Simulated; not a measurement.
# Pt, PBE: a self-consistent calculation at fixed positions

Program: an electronic-structure code (development build), plane waves with its own PAW datasets. The cell is a known structure type with other elements put in, at an estimated volume. It was generated, and needn't be a real material.

## Input

Lengths are in Å, energies in eV and positions fractional. Keys for the starting density, mixing and convergence are left out.

```yaml
crystal:
  lattice:
    - [0.0, 2.060092, 2.060092]
    - [2.060092, 0.0, 2.060092]
    - [2.060092, 2.060092, 0.0]
  atoms:
    - { symbol: Pt, position: [0.0, 0.0, 0.0] }
kpoints:
  mp_grid: { grid: [7, 7, 7], shift: [0.0, 0.0, 0.0] }
magnetization:
  spin_polarized: false
scf:
  occupations: { method: fermi_dirac, width: 0.0256 }
  lower_state_search: "off"
hamiltonian:
  pseudopotentials: { kind: paw }
  xc: pbe
basis:
  ecutwfc: 420
```

## Result

- Free energy: -12522.8637 eV per cell, -12522.8637 eV per atom (its zero depends on the PAW datasets)
- Energy extrapolated to zero smearing: -12522.8597 eV per cell
- Valence electrons: 18
- k-points at the start of the run: 20
- Spin: not polarised

Electrons near each atom are the smooth valence density's integral over a sphere (radii in Å: Pt 1.40). The spheres may overlap, only waves up to 11 Å⁻¹ are summed, and the values aren't ionic charges.

| Atom | Electrons |
|---|---|
| Pt 1 | 16.77 |

Long-wave Fourier components of the smooth valence density, as its integral over the cell times exp(-iG·r), in electrons:

| h k l | d, Å | Re | Im |
|---|---|---|---|
| 0 0 1 | 2.379 | 8.30 | 0.00 |
| 0 1 0 | 2.379 | 8.30 | 0.00 |
| 1 0 0 | 2.379 | 8.30 | 0.00 |
| 1 1 1 | 2.379 | 8.30 | 0.00 |
| 0 1 1 | 2.060 | 6.72 | 0.00 |
| 1 0 1 | 2.060 | 6.72 | 0.00 |
| 1 1 0 | 2.060 | 6.72 | 0.00 |
| 0 1 -1 | 1.457 | 3.08 | 0.00 |
| 1 0 -1 | 1.457 | 3.08 | 0.00 |
| 1 1 2 | 1.457 | 3.08 | 0.00 |
| 1 2 1 | 1.457 | 3.08 | 0.00 |
| 1 -1 0 | 1.457 | 3.08 | 0.00 |
| 2 1 1 | 1.457 | 3.08 | 0.00 |
| 0 1 2 | 1.242 | 1.73 | 0.00 |

This state isn't known to be the ground state.
